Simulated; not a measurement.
# In2Cl6HSnGaCa, r2SCAN: a self-consistent calculation at fixed positions

Program: an electronic-structure code (development build), plane waves with its own PAW datasets. The cell is a stack of two films. It was generated, and needn't be a real material.

## Input

Lengths are in Å, energies in eV and positions fractional. Keys for the starting density, mixing and convergence are left out.

```yaml
crystal:
  lattice:
    - [5.584109, 0.169343, -0.065699]
    - [0.341277, 11.745938, 0.124213]
    - [-0.064694, 0.060692, 5.538834]
  atoms:
    - { symbol: In, position: [0.012926, 0.432189, 0.472156] }
    - { symbol: In, position: [0.99816, 0.096641, 0.452082] }
    - { symbol: Cl, position: [0.676325, 0.087112, 0.168769] }
    - { symbol: Cl, position: [0.146581, 0.586024, 0.155382] }
    - { symbol: Cl, position: [0.166054, 0.936548, 0.14933] }
    - { symbol: Cl, position: [0.682365, 0.436821, 0.165323] }
    - { symbol: Cl, position: [0.167118, 0.259416, 0.199349] }
    - { symbol: Cl, position: [0.669717, 0.753078, 0.128076] }
    - { symbol: H, position: [0.320765, 0.594355, 0.718632] }
    - { symbol: Sn, position: [0.790962, 0.026754, 0.868986] }
    - { symbol: Ga, position: [0.97457, 0.596352, 0.707405] }
    - { symbol: Ca, position: [0.344102, 0.811434, 0.792927] }
kpoints:
  mp_grid: { grid: [3, 2, 3], shift: [0.5, 0.5, 0.0] }
magnetization:
  spin_polarized: false
scf:
  occupations: { method: fermi_dirac }
  lower_state_search: "off"
hamiltonian:
  pseudopotentials: { kind: paw }
  xc: r2scan
basis:
  ecutwfc: 500
```

## Result

- Free energy: -29395.7149 eV per cell, -2449.6429 eV per atom (its zero depends on the PAW datasets)
- Energy extrapolated to zero smearing: -29395.6360 eV per cell
- Valence electrons: 106
- k-points at the start of the run: 9
- Spin: not polarised

Electrons near each atom are the smooth valence density's integral over a sphere (radii in Å: In 1.40, Cl 1.28, H 0.66, Sn 1.40, Ga 1.40, Ca 1.40). The spheres may overlap, only waves up to 11 Å⁻¹ are summed, and the values aren't ionic charges.

| Atom | Electrons |
|---|---|
| In 1 | 11.44 |
| In 2 | 11.47 |
| Cl 3 | 6.74 |
| Cl 4 | 6.20 |
| Cl 5 | 6.25 |
| Cl 6 | 6.21 |
| Cl 7 | 6.19 |
| Cl 8 | 6.19 |
| H 9 | 0.58 |
| Sn 10 | 12.76 |
| Ga 11 | 11.84 |
| Ca 12 | 8.31 |

Long-wave Fourier components of the smooth valence density, as its integral over the cell times exp(-iG·r), in electrons:

| h k l | d, Å | Re | Im |
|---|---|---|---|
| 0 1 0 | 11.728 | 3.76 | 2.08 |
| 0 2 0 | 5.864 | 22.6 | -12.9 |
| 1 0 0 | 5.576 | 32.1 | 5.85 |
| 0 0 1 | 5.537 | 4.39 | -6.19 |
| 1 1 0 | 5.156 | -3.18 | -1.48 |
| 0 1 1 | 5.051 | -3.94 | 12.2 |
| 0 1 -1 | 4.964 | 27.5 | 10.2 |
| 1 -1 0 | 4.923 | -14.3 | 16.4 |
| 1 2 0 | 4.167 | 27.7 | -1.43 |
| 0 2 1 | 4.072 | 1.86 | 6.09 |
| 0 2 -1 | 3.981 | -9.83 | 0.19 |
| 1 0 -1 | 3.978 | -17.2 | 4.51 |
| 1 -2 0 | 3.925 | 9.61 | 27.5 |
| 0 3 0 | 3.909 | 0.85 | -14.2 |

This state isn't known to be the ground state.
